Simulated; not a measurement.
# CrF3K, LDA +U: a self-consistent calculation at fixed positions

Program: an electronic-structure code (development build), plane waves with its own PAW datasets. The cell is a known structure type with other elements put in, at an estimated volume. It was generated, and needn't be a real material.

## Input

Lengths are in Å, energies in eV and positions fractional. Keys for the starting density, mixing and convergence are left out.

```yaml
crystal:
  lattice:
    - [4.26250717, 0.0, 0.0]
    - [0.0, 4.26250717, 0.0]
    - [0.0, 0.0, 4.26250717]
  atoms:
    - { symbol: Cr, position: [0.0, 0.0, 0.0], spin: 4.0 }
    - { symbol: F, position: [0.5, 0.0, 0.0] }
    - { symbol: F, position: [0.0, 0.5, 0.0] }
    - { symbol: F, position: [0.0, 0.0, 0.5] }
    - { symbol: K, position: [0.5, 0.5, 0.5] }
kpoints:
  mp_grid: { grid: [4, 4, 4], shift: [0.0, 0.0, 0.0] }
magnetization:
  spin_polarized: true
scf:
  occupations: { method: fermi_dirac, width: 0.0394 }
hamiltonian:
  pseudopotentials: { kind: paw }
  xc: lda
  hubbard:
    projectors: all-electron-ortho-atomic
    sites: [{ species: Cr, l: d, u_eff: 4.28 }]
basis:
  ecutwfc: 420
```

## Result

- Free energy: -7202.3440 eV per cell, -1440.4688 eV per atom (its zero depends on the PAW datasets)
- Energy extrapolated to zero smearing: -7202.3438 eV per cell
- Valence electrons: 44
- k-points at the start of the run: 36 (the crystal's symmetry wasn't imposed)
- Spin: collinear
- Total spin moment of the cell: about 4.0 μB

Electrons near each atom are the smooth valence density's integral over a sphere (radii in Å: Cr 1.40, F 0.96, K 1.40). The spheres may overlap, only waves up to 11 Å⁻¹ are summed, and the values aren't ionic charges. The spin moments are the program's own, from other spheres that don't overlap.

| Atom | Electrons | Spin moment, μB |
|---|---|---|
| Cr 1 | 13.06 | 3.26 |
| F 2 | 6.69 | 0.05 |
| F 3 | 6.68 | 0.01 |
| F 4 | 6.68 | 0.01 |
| K 5 | 7.78 | 0.00 |

Eigenvalues of the Hubbard occupation matrices (spin up; spin down):

- Cr 1 3d: 0.15 0.97 0.99 0.99 0.99; 0.04 0.04 0.04 0.08 0.09

Long-wave Fourier components of the smooth valence density, as its integral over the cell times exp(-iG·r), in electrons:

| h k l | d, Å | Re | Im |
|---|---|---|---|
| 0 0 1 | 4.263 | 10.9 | 0.00 |
| 0 1 0 | 4.263 | 10.9 | 0.00 |
| 1 0 0 | 4.263 | 10.8 | 0.00 |
| 0 1 1 | 3.014 | 8.93 | 0.00 |
| 0 1 -1 | 3.014 | 8.93 | 0.00 |
| 1 0 1 | 3.014 | 8.84 | 0.00 |
| 1 0 -1 | 3.014 | 8.84 | 0.00 |
| 1 1 0 | 3.014 | 8.84 | 0.00 |
| 1 -1 0 | 3.014 | 8.84 | 0.00 |
| 1 1 1 | 2.461 | -10.4 | 0.00 |
| 1 1 -1 | 2.461 | -10.4 | 0.00 |
| 1 -1 1 | 2.461 | -10.4 | 0.00 |
| 1 -1 -1 | 2.461 | -10.4 | 0.00 |
| 0 0 2 | 2.131 | 23.2 | 0.00 |

This state isn't known to be the ground state.
